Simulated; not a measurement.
# TlHgN3O6, PBE: a self-consistent calculation at fixed positions

Program: an electronic-structure code (development build), plane waves with its own PAW datasets. The cell is strained, with displaced atoms. It was generated, and needn't be a real material.

## Input

Lengths are in Å, energies in eV and positions fractional. Keys for the starting density, mixing and convergence are left out.

```yaml
crystal:
  lattice:
    - [5.422895, -0.05224, -0.03202]
    - [-0.05224, 5.444286, 0.02079]
    - [-0.03202, 0.02079, 5.490516]
  atoms:
    - { symbol: Tl, position: [0.995675, 0.974776, 0.032842] }
    - { symbol: Hg, position: [0.515548, 0.490374, 0.510826] }
    - { symbol: "N", position: [0.993973, 0.505229, 0.478345] }
    - { symbol: "N", position: [0.494335, 0.005798, 0.497071] }
    - { symbol: "N", position: [0.537657, 0.499396, 0.985016] }
    - { symbol: O, position: [0.00126, 0.249706, 0.488428] }
    - { symbol: O, position: [0.969466, 0.753954, 0.499719] }
    - { symbol: O, position: [0.523139, 0.013027, 0.264236] }
    - { symbol: O, position: [0.489749, 0.023859, 0.738075] }
    - { symbol: O, position: [0.214806, 0.492321, 0.99604] }
    - { symbol: O, position: [0.73727, 0.510069, 0.006164] }
kpoints:
  mp_grid: { grid: [4, 4, 4], shift: [0.0, 0.5, 0.5] }
magnetization:
  spin_polarized: false
scf:
  occupations: { method: fermi_dirac }
  lower_state_search: "off"
hamiltonian:
  pseudopotentials: { kind: paw }
  xc: pbe
basis:
  ecutwfc: 420
```

## Result

- Free energy: -29790.1323 eV per cell, -2708.1938 eV per atom (its zero depends on the PAW datasets)
- Energy extrapolated to zero smearing: -29789.9246 eV per cell
- Valence electrons: 84
- k-points at the start of the run: 32
- Spin: not polarised

Electrons near each atom are the smooth valence density's integral over a sphere (radii in Å: Tl 1.40, Hg 1.40, N 1.02, O 0.95). The spheres may overlap, only waves up to 11 Å⁻¹ are summed, and the values aren't ionic charges.

| Atom | Electrons |
|---|---|
| Tl 1 | 11.10 |
| Hg 2 | 18.55 |
| N 3 | 5.16 |
| N 4 | 5.53 |
| N 5 | 5.85 |
| O 6 | 5.56 |
| O 7 | 5.61 |
| O 8 | 5.75 |
| O 9 | 5.66 |
| O 10 | 5.33 |
| O 11 | 6.21 |

Long-wave Fourier components of the smooth valence density, as its integral over the cell times exp(-iG·r), in electrons:

| h k l | d, Å | Re | Im |
|---|---|---|---|
| 0 0 1 | 5.490 | -12.0 | -1.68 |
| 0 1 0 | 5.443 | -11.1 | -0.61 |
| 1 0 0 | 5.422 | -9.91 | 4.14 |
| 1 0 -1 | 3.880 | 10.3 | 2.54 |
| 0 1 1 | 3.880 | 9.08 | -0.26 |
| 1 -1 0 | 3.879 | 10.8 | -5.20 |
| 0 1 -1 | 3.851 | 8.31 | 4.87 |
| 1 0 1 | 3.836 | 12.6 | -5.41 |
| 1 1 0 | 3.805 | 7.72 | 1.70 |
| 1 -1 -1 | 3.188 | 1.98 | 0.61 |
| 1 -1 1 | 3.148 | 4.44 | 1.27 |
| 1 1 -1 | 3.132 | 3.34 | 0.96 |
| 1 1 1 | 3.123 | 4.13 | 1.34 |
| 0 0 2 | 2.745 | 33.5 | -1.97 |

This state isn't known to be the ground state.
